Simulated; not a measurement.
# Fe2Ni4S8, PBE: a self-consistent calculation at fixed positions

Program: an electronic-structure code (development build), plane waves with its own PAW datasets. The cell is strained, with displaced atoms. It was generated, and needn't be a real material.

## Input

Lengths are in Å, energies in eV and positions fractional. Keys for the starting density, mixing and convergence are left out.

```yaml
crystal:
  lattice:
    - [-0.020613, 4.88182, 4.929562]
    - [4.814035, 0.062881, 4.846068]
    - [4.824329, 4.80862, 0.052586]
  atoms:
    - { symbol: Fe, position: [0.102865, 0.142897, 0.147936] }
    - { symbol: Fe, position: [0.857269, 0.852948, 0.889136] }
    - { symbol: Ni, position: [0.496157, 0.524913, 0.474045] }
    - { symbol: Ni, position: [0.01187, 0.494962, 0.492684] }
    - { symbol: Ni, position: [0.501167, 0.501762, 0.014598] }
    - { symbol: Ni, position: [0.527069, 0.997119, 0.469021] }
    - { symbol: S, position: [0.262269, 0.25086, 0.267892] }
    - { symbol: S, position: [0.26239, 0.745884, 0.74535] }
    - { symbol: S, position: [0.250406, 0.248994, 0.736433] }
    - { symbol: S, position: [0.738889, 0.277078, 0.746054] }
    - { symbol: S, position: [0.709631, 0.258242, 0.285563] }
    - { symbol: S, position: [0.742446, 0.71697, 0.765704] }
    - { symbol: S, position: [0.277562, 0.720993, 0.236047] }
    - { symbol: S, position: [0.740027, 0.73455, 0.278113] }
kpoints:
  mp_grid: { grid: [3, 3, 3], shift: [0.5, 0.0, 0.0] }
magnetization:
  spin_polarized: false
scf:
  occupations: { method: fermi_dirac, width: 0.0192 }
  lower_state_search: "off"
hamiltonian:
  pseudopotentials: { kind: paw }
  xc: pbe
basis:
  ecutwfc: 420
```

## Result

- Free energy: -39539.8694 eV per cell, -2824.2764 eV per atom (its zero depends on the PAW datasets)
- Energy extrapolated to zero smearing: -39539.8638 eV per cell
- Valence electrons: 152
- k-points at the start of the run: 14
- Spin: not polarised

Electrons near each atom are the smooth valence density's integral over a sphere (radii in Å: Fe 1.40, Ni 1.38, S 1.32). The spheres may overlap, only waves up to 11 Å⁻¹ are summed, and the values aren't ionic charges.

| Atom | Electrons |
|---|---|
| Fe 1 | 15.80 |
| Fe 2 | 15.98 |
| Ni 3 | 17.97 |
| Ni 4 | 17.80 |
| Ni 5 | 18.06 |
| Ni 6 | 17.91 |
| S 7 | 5.45 |
| S 8 | 5.26 |
| S 9 | 5.27 |
| S 10 | 5.26 |
| S 11 | 5.52 |
| S 12 | 5.47 |
| S 13 | 5.48 |
| S 14 | 5.54 |

Long-wave Fourier components of the smooth valence density, as its integral over the cell times exp(-iG·r), in electrons:

| h k l | d, Å | Re | Im |
|---|---|---|---|
| 1 0 0 | 5.651 | -15.8 | 3.75 |
| 1 1 1 | 5.619 | 12.7 | -2.05 |
| 0 0 1 | 5.538 | -14.9 | -10.1 |
| 0 1 0 | 5.522 | -18.4 | 2.60 |
| 1 1 0 | 4.860 | -2.92 | -0.90 |
| 0 1 1 | 4.829 | -3.79 | 1.60 |
| 1 0 1 | 4.812 | -0.49 | 6.18 |
| 2 1 1 | 3.469 | -24.1 | -0.24 |
| 1 0 -1 | 3.437 | 23.0 | -2.45 |
| 1 2 1 | 3.415 | -23.9 | -0.26 |
| 1 -1 0 | 3.412 | 24.4 | 8.44 |
| 1 1 2 | 3.405 | -24.1 | -2.43 |
| 0 1 -1 | 3.373 | 23.4 | 1.27 |
| 2 1 0 | 2.955 | -44.4 | -5.51 |

This state isn't known to be the ground state.
